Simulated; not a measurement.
# KSr2F7, r2SCAN: a self-consistent calculation at fixed positions

Program: an electronic-structure code (development build), plane waves with its own PAW datasets. The cell is a known structure type with other elements put in, then strained and with its atoms displaced. It was generated, and needn't be a real material.

## Input

Lengths are in Å, energies in eV and positions fractional. Keys for the starting density, mixing and convergence are left out.

```yaml
crystal:
  lattice:
    - [6.743767, -0.010796, -0.020682]
    - [-0.006974, 4.347005, -0.016413]
    - [-2.926232, -0.017867, 6.020558]
  atoms:
    - { symbol: K, position: [0.488324, 0.502565, 0.99889] }
    - { symbol: Sr, position: [0.196823, 0.987235, 0.316879] }
    - { symbol: Sr, position: [0.802731, 0.006655, 0.690987] }
    - { symbol: F, position: [0.542898, 0.00844, 0.325803] }
    - { symbol: F, position: [0.451166, 0.020767, 0.673421] }
    - { symbol: F, position: [0.164735, 0.006016, 0.956264] }
    - { symbol: F, position: [0.82382, 0.005483, 0.045083] }
    - { symbol: F, position: [0.191558, 0.47777, 0.281297] }
    - { symbol: F, position: [0.785845, 0.495014, 0.696794] }
    - { symbol: F, position: [0.987261, 0.903679, 0.49803] }
kpoints:
  mp_grid: { grid: [3, 4, 3], shift: [0.5, 0.0, 0.5] }
magnetization:
  spin_polarized: false
scf:
  occupations: { method: fermi_dirac, width: 0.0213 }
  lower_state_search: "off"
hamiltonian:
  pseudopotentials: { kind: paw }
  xc: r2scan
basis:
  ecutwfc: 500
```

## Result

- Free energy: -14328.2470 eV per cell, -1432.8247 eV per atom (its zero depends on the PAW datasets)
- Energy extrapolated to zero smearing: -14328.2342 eV per cell
- Valence electrons: 78
- k-points at the start of the run: 19
- Spin: not polarised

Electrons near each atom are the smooth valence density's integral over a sphere (radii in Å: K 1.40, Sr 1.40, F 0.96). The spheres may overlap, only waves up to 11 Å⁻¹ are summed, and the values aren't ionic charges.

| Atom | Electrons |
|---|---|
| K 1 | 7.77 |
| Sr 2 | 8.36 |
| Sr 3 | 8.39 |
| F 4 | 6.65 |
| F 5 | 6.66 |
| F 6 | 6.64 |
| F 7 | 6.63 |
| F 8 | 6.69 |
| F 9 | 6.69 |
| F 10 | 6.65 |

Long-wave Fourier components of the smooth valence density, as its integral over the cell times exp(-iG·r), in electrons:

| h k l | d, Å | Re | Im |
|---|---|---|---|
| 1 0 0 | 6.056 | 1.85 | 0.27 |
| 0 0 1 | 6.011 | -2.09 | -0.20 |
| 1 0 -1 | 5.701 | 14.2 | -0.45 |
| 0 1 0 | 4.347 | 24.5 | 1.26 |
| 1 0 1 | 3.555 | -18.0 | -1.99 |
| 1 -1 0 | 3.542 | 5.48 | -3.34 |
| 0 1 -1 | 3.535 | -6.28 | -3.18 |
| 1 1 0 | 3.521 | 4.70 | 4.37 |
| 0 1 1 | 3.510 | -5.37 | -2.97 |
| 1 1 -1 | 3.459 | 4.34 | -4.09 |
| 1 -1 -1 | 3.454 | 3.20 | 4.80 |
| 2 0 -1 | 3.363 | 10.2 | 0.18 |
| 1 0 -2 | 3.340 | -9.31 | 0.17 |
| 2 0 0 | 3.028 | -2.72 | 0.22 |

This state isn't known to be the ground state.
